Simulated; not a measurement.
# Ge2S2Zr2, PBE: a self-consistent calculation at fixed positions

Program: an electronic-structure code (development build), plane waves with its own PAW datasets. The cell is a known structure type with other elements put in, then strained and with its atoms displaced. It was generated, and needn't be a real material.

## Input

Lengths are in Å, energies in eV and positions fractional. Keys for the starting density, mixing and convergence are left out.

```yaml
crystal:
  lattice:
    - [3.568147, -0.002184, 0.005293]
    - [-0.002184, 3.560838, -0.00162]
    - [0.011533, -0.00353, 7.804576]
  atoms:
    - { symbol: Ge, position: [0.013117, 0.55269, 0.614354] }
    - { symbol: Ge, position: [0.541756, 0.040382, 0.401287] }
    - { symbol: S, position: [0.901421, 0.986549, 0.000753] }
    - { symbol: S, position: [0.494362, 0.491579, 0.02137] }
    - { symbol: Zr, position: [0.118975, 0.44169, 0.287754] }
    - { symbol: Zr, position: [0.521549, 0.990247, 0.690351] }
kpoints:
  mp_grid: { grid: [5, 5, 3], shift: [0.0, 0.5, 0.5] }
magnetization:
  spin_polarized: false
scf:
  occupations: { method: fermi_dirac }
  lower_state_search: "off"
hamiltonian:
  pseudopotentials: { kind: paw }
  xc: pbe
basis:
  ecutwfc: 420
```

## Result

- Free energy: -18759.7231 eV per cell, -3126.6205 eV per atom (its zero depends on the PAW datasets)
- Energy extrapolated to zero smearing: -18759.6700 eV per cell
- Valence electrons: 64
- k-points at the start of the run: 38
- Spin: not polarised

Electrons near each atom are the smooth valence density's integral over a sphere (radii in Å: Ge 1.40, S 1.32, Zr 1.40). The spheres may overlap, only waves up to 11 Å⁻¹ are summed, and the values aren't ionic charges.

| Atom | Electrons |
|---|---|
| Ge 1 | 13.49 |
| Ge 2 | 13.75 |
| S 3 | 5.38 |
| S 4 | 5.45 |
| Zr 5 | 10.46 |
| Zr 6 | 10.56 |

Long-wave Fourier components of the smooth valence density, as its integral over the cell times exp(-iG·r), in electrons:

| h k l | d, Å | Re | Im |
|---|---|---|---|
| 0 0 1 | 7.804 | -16.5 | -0.16 |
| 0 0 2 | 3.902 | -0.30 | -3.30 |
| 1 0 0 | 3.568 | -2.17 | -0.26 |
| 0 1 0 | 3.561 | 0.74 | -1.24 |
| 1 0 1 | 3.249 | -1.93 | 2.98 |
| 1 0 -1 | 3.241 | 4.23 | -1.48 |
| 0 1 -1 | 3.241 | 4.60 | -0.11 |
| 0 1 1 | 3.239 | -8.10 | 0.29 |
| 1 0 2 | 2.637 | -2.44 | -7.12 |
| 0 1 -2 | 2.631 | -3.82 | -10.4 |
| 1 0 -2 | 2.629 | -0.67 | 15.6 |
| 0 1 2 | 2.629 | 8.39 | 12.6 |
| 0 0 3 | 2.602 | 18.9 | -0.20 |
| 1 -1 0 | 2.522 | -20.4 | 3.96 |

This state isn't known to be the ground state.
